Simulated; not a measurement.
# Cr3Li3Mo3, PBE: a self-consistent calculation at fixed positions

Program: an electronic-structure code (development build), plane waves with its own PAW datasets. The cell is a known structure type with other elements put in, then strained and with its atoms displaced. It was generated, and needn't be a real material.

## Input

Lengths are in Å, energies in eV and positions fractional. Keys for the starting density, mixing and convergence are left out.

```yaml
crystal:
  lattice:
    - [2.129471, 3.621697, -0.019007]
    - [-2.049325, 3.575425, 0.013938]
    - [-0.073159, -0.0065, 9.20564]
  atoms:
    - { symbol: Cr, position: [0.003683, 0.991898, 0.332207] }
    - { symbol: Cr, position: [0.000427, 0.008232, 0.660779] }
    - { symbol: Cr, position: [0.992671, 0.006618, 0.001908] }
    - { symbol: Li, position: [0.337378, 0.330602, 0.191879] }
    - { symbol: Li, position: [0.322941, 0.335519, 0.800335] }
    - { symbol: Li, position: [0.668574, 0.648506, 0.502143] }
    - { symbol: Mo, position: [0.660777, 0.670973, 0.153486] }
    - { symbol: Mo, position: [0.657631, 0.65905, 0.841283] }
    - { symbol: Mo, position: [0.338428, 0.335961, 0.491039] }
kpoints:
  mp_grid: { grid: [5, 5, 2], shift: [0.0, 0.0, 0.0] }
magnetization:
  spin_polarized: false
scf:
  occupations: { method: fermi_dirac }
  lower_state_search: "off"
hamiltonian:
  pseudopotentials: { kind: paw }
  xc: pbe
basis:
  ecutwfc: 420
```

## Result

- Free energy: -25606.2332 eV per cell, -2845.1370 eV per atom (its zero depends on the PAW datasets)
- Energy extrapolated to zero smearing: -25606.0332 eV per cell
- Valence electrons: 93
- k-points at the start of the run: 26
- Spin: not polarised

Electrons near each atom are the smooth valence density's integral over a sphere (radii in Å: Cr 1.40, Li 1.40, Mo 1.40). The spheres may overlap, only waves up to 11 Å⁻¹ are summed, and the values aren't ionic charges.

| Atom | Electrons |
|---|---|
| Cr 1 | 13.16 |
| Cr 2 | 13.12 |
| Cr 3 | 13.17 |
| Li 4 | 3.42 |
| Li 5 | 3.38 |
| Li 6 | 3.44 |
| Mo 7 | 12.48 |
| Mo 8 | 12.46 |
| Mo 9 | 12.46 |

Long-wave Fourier components of the smooth valence density, as its integral over the cell times exp(-iG·r), in electrons:

| h k l | d, Å | Re | Im |
|---|---|---|---|
| 0 0 1 | 9.205 | 0.22 | -0.87 |
| 0 0 2 | 4.602 | 1.82 | -0.07 |
| 1 0 0 | 3.648 | 13.7 | 6.01 |
| 1 1 0 | 3.598 | 15.9 | -6.70 |
| 0 1 0 | 3.579 | 13.9 | 5.41 |
| 1 0 -1 | 3.408 | -0.02 | 13.3 |
| 1 0 1 | 3.375 | -1.13 | 12.8 |
| 1 1 -1 | 3.352 | -2.15 | -13.2 |
| 0 1 1 | 3.350 | 0.43 | 11.6 |
| 1 1 1 | 3.350 | 1.14 | -12.6 |
| 0 1 -1 | 3.321 | -0.75 | 12.9 |
| 0 0 3 | 3.068 | 0.12 | -1.36 |
| 1 0 -2 | 2.879 | -0.98 | -5.30 |
| 0 1 2 | 2.843 | 0.09 | -8.59 |

This state isn't known to be the ground state.
